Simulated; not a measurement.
# Ca4Si4Ge4, PBE: a self-consistent calculation at fixed positions

Program: an electronic-structure code (development build), plane waves with its own PAW datasets. The cell is a known structure type with other elements put in, then strained and with its atoms displaced. It was generated, and needn't be a real material.

## Input

Lengths are in Å, energies in eV and positions fractional. Keys for the starting density, mixing and convergence are left out.

```yaml
crystal:
  lattice:
    - [7.763011, -0.011078, 0.069711]
    - [-0.006561, 4.463743, 0.170187]
    - [0.077542, 0.319635, 8.662067]
  atoms:
    - { symbol: Ca, position: [0.033808, 0.248192, 0.663802] }
    - { symbol: Ca, position: [0.486619, 0.754228, 0.17361] }
    - { symbol: Ca, position: [0.524678, 0.240178, 0.802149] }
    - { symbol: Ca, position: [0.992739, 0.747326, 0.314332] }
    - { symbol: Si, position: [0.274038, 0.266348, 0.397586] }
    - { symbol: Si, position: [0.216859, 0.742436, 0.870266] }
    - { symbol: Si, position: [0.7725, 0.245508, 0.109] }
    - { symbol: Si, position: [0.731624, 0.772238, 0.607843] }
    - { symbol: Ge, position: [0.140394, 0.253629, 0.063586] }
    - { symbol: Ge, position: [0.346605, 0.742934, 0.569689] }
    - { symbol: Ge, position: [0.649105, 0.267359, 0.447008] }
    - { symbol: Ge, position: [0.850675, 0.741526, 0.938368] }
kpoints:
  mp_grid: { grid: [3, 4, 2], shift: [0.5, 0.0, 0.5] }
magnetization:
  spin_polarized: false
scf:
  occupations: { method: fermi_dirac }
  lower_state_search: "off"
hamiltonian:
  pseudopotentials: { kind: paw }
  xc: pbe
basis:
  ecutwfc: 420
```

## Result

- Free energy: -26992.6248 eV per cell, -2249.3854 eV per atom (its zero depends on the PAW datasets)
- Energy extrapolated to zero smearing: -26992.5184 eV per cell
- Valence electrons: 112
- k-points at the start of the run: 12
- Spin: not polarised

Electrons near each atom are the smooth valence density's integral over a sphere (radii in Å: Ca 1.40, Si 1.40, Ge 1.40). The spheres may overlap, only waves up to 11 Å⁻¹ are summed, and the values aren't ionic charges.

| Atom | Electrons |
|---|---|
| Ca 1 | 8.41 |
| Ca 2 | 8.36 |
| Ca 3 | 8.40 |
| Ca 4 | 8.37 |
| Si 5 | 3.05 |
| Si 6 | 3.03 |
| Si 7 | 3.04 |
| Si 8 | 3.05 |
| Ge 9 | 12.65 |
| Ge 10 | 12.72 |
| Ge 11 | 12.70 |
| Ge 12 | 12.68 |

Long-wave Fourier components of the smooth valence density, as its integral over the cell times exp(-iG·r), in electrons:

| h k l | d, Å | Re | Im |
|---|---|---|---|
| 0 0 1 | 8.643 | -1.63 | 1.55 |
| 1 0 0 | 7.762 | 1.06 | -0.54 |
| 1 0 1 | 5.828 | 15.6 | -0.37 |
| 1 0 -1 | 5.724 | 14.6 | 3.13 |
| 0 1 0 | 4.454 | -2.00 | 0.01 |
| 0 0 2 | 4.321 | 15.7 | -4.57 |
| 0 1 1 | 4.086 | 3.69 | 2.83 |
| 2 0 0 | 3.881 | 6.06 | -3.75 |
| 1 -1 0 | 3.870 | -0.45 | -0.20 |
| 1 1 0 | 3.857 | 0.24 | -0.21 |
| 0 1 -1 | 3.844 | -1.66 | 1.41 |
| 1 0 2 | 3.805 | -18.2 | 2.74 |
| 1 0 -2 | 3.747 | 21.6 | 0.99 |
| 1 1 1 | 3.623 | -27.8 | -0.72 |

This state isn't known to be the ground state.
